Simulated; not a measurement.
# Al2N2PdCoO2, r2SCAN: a self-consistent calculation at fixed positions

Program: an electronic-structure code (development build), plane waves with its own PAW datasets. The cell is a stack of two films. It was generated, and needn't be a real material.

## Input

Lengths are in Å, energies in eV and positions fractional. Keys for the starting density, mixing and convergence are left out.

```yaml
crystal:
  lattice:
    - [6.141359, 0.034741, -0.025747]
    - [-0.737057, 2.908395, -0.003326]
    - [-0.023698, -0.012471, 5.695245]
  atoms:
    - { symbol: Al, position: [0.888141, 0.397632, 0.172207] }
    - { symbol: Al, position: [0.354553, 0.132795, 0.101088] }
    - { symbol: "N", position: [0.601253, 0.241212, 0.333745] }
    - { symbol: "N", position: [0.052536, 0.977749, 0.2648] }
    - { symbol: Pd, position: [0.680038, 0.652285, 0.824716], spin: -0.56 }
    - { symbol: Co, position: [0.207244, 0.922386, 0.612461], spin: -0.37 }
    - { symbol: O, position: [0.006927, 0.812077, 0.877061] }
    - { symbol: O, position: [0.34866, 0.487028, 0.783992] }
kpoints:
  mp_grid: { grid: [3, 6, 3], shift: [0.0, 0.0, 0.5] }
magnetization:
  spin_polarized: true
scf:
  occupations: { method: fermi_dirac }
  lower_state_search: "off"
hamiltonian:
  pseudopotentials: { kind: paw }
  xc: r2scan
basis:
  ecutwfc: 500
```

## Result

- Free energy: -15102.6297 eV per cell, -1887.8287 eV per atom (its zero depends on the PAW datasets)
- Valence electrons: 63
- Spin: collinear
- Total spin moment of the cell: about -3.4 μB

Electrons near each atom are the smooth valence density's integral over a sphere (radii in Å: Al 1.40, N 1.02, Pd 1.40, Co 1.39, O 0.95). The spheres may overlap, only waves up to 11 Å⁻¹ are summed, and the values aren't ionic charges. The spin moments are the program's own, from other spheres that don't overlap.

| Atom | Electrons | Spin moment, μB |
|---|---|---|
| Al 1 | 3.10 | 0.00 |
| Al 2 | 2.28 | 0.01 |
| N 3 | 4.62 | -0.63 |
| N 4 | 5.00 | 0.08 |
| Pd 5 | 17.48 | -0.10 |
| Co 6 | 16.56 | -2.31 |
| O 7 | 5.69 | 0.06 |
| O 8 | 5.75 | -0.11 |

Long-wave Fourier components of the smooth valence density, as its integral over the cell times exp(-iG·r), in electrons:

| h k l | d, Å | Re | Im |
|---|---|---|---|
| 1 0 0 | 5.962 | 0.66 | -4.18 |
| 0 0 1 | 5.695 | 0.17 | 22.0 |
| 1 0 -1 | 4.137 | -3.97 | 17.3 |
| 1 0 1 | 4.099 | 1.37 | 10.0 |
| 2 0 0 | 2.981 | -11.2 | -16.3 |
| 0 1 0 | 2.913 | 5.08 | 15.2 |
| 1 -1 0 | 2.907 | 13.4 | -19.2 |
| 0 0 2 | 2.848 | -13.6 | 6.06 |
| 2 0 -1 | 2.651 | 3.13 | 17.3 |
| 2 0 1 | 2.631 | 9.94 | -11.1 |
| 0 1 -1 | 2.598 | 4.94 | 8.11 |
| 1 -1 -1 | 2.589 | 3.65 | -3.04 |
| 1 -1 1 | 2.589 | 13.6 | 16.6 |
| 0 1 1 | 2.588 | -26.0 | -1.08 |

This state isn't known to be the ground state.
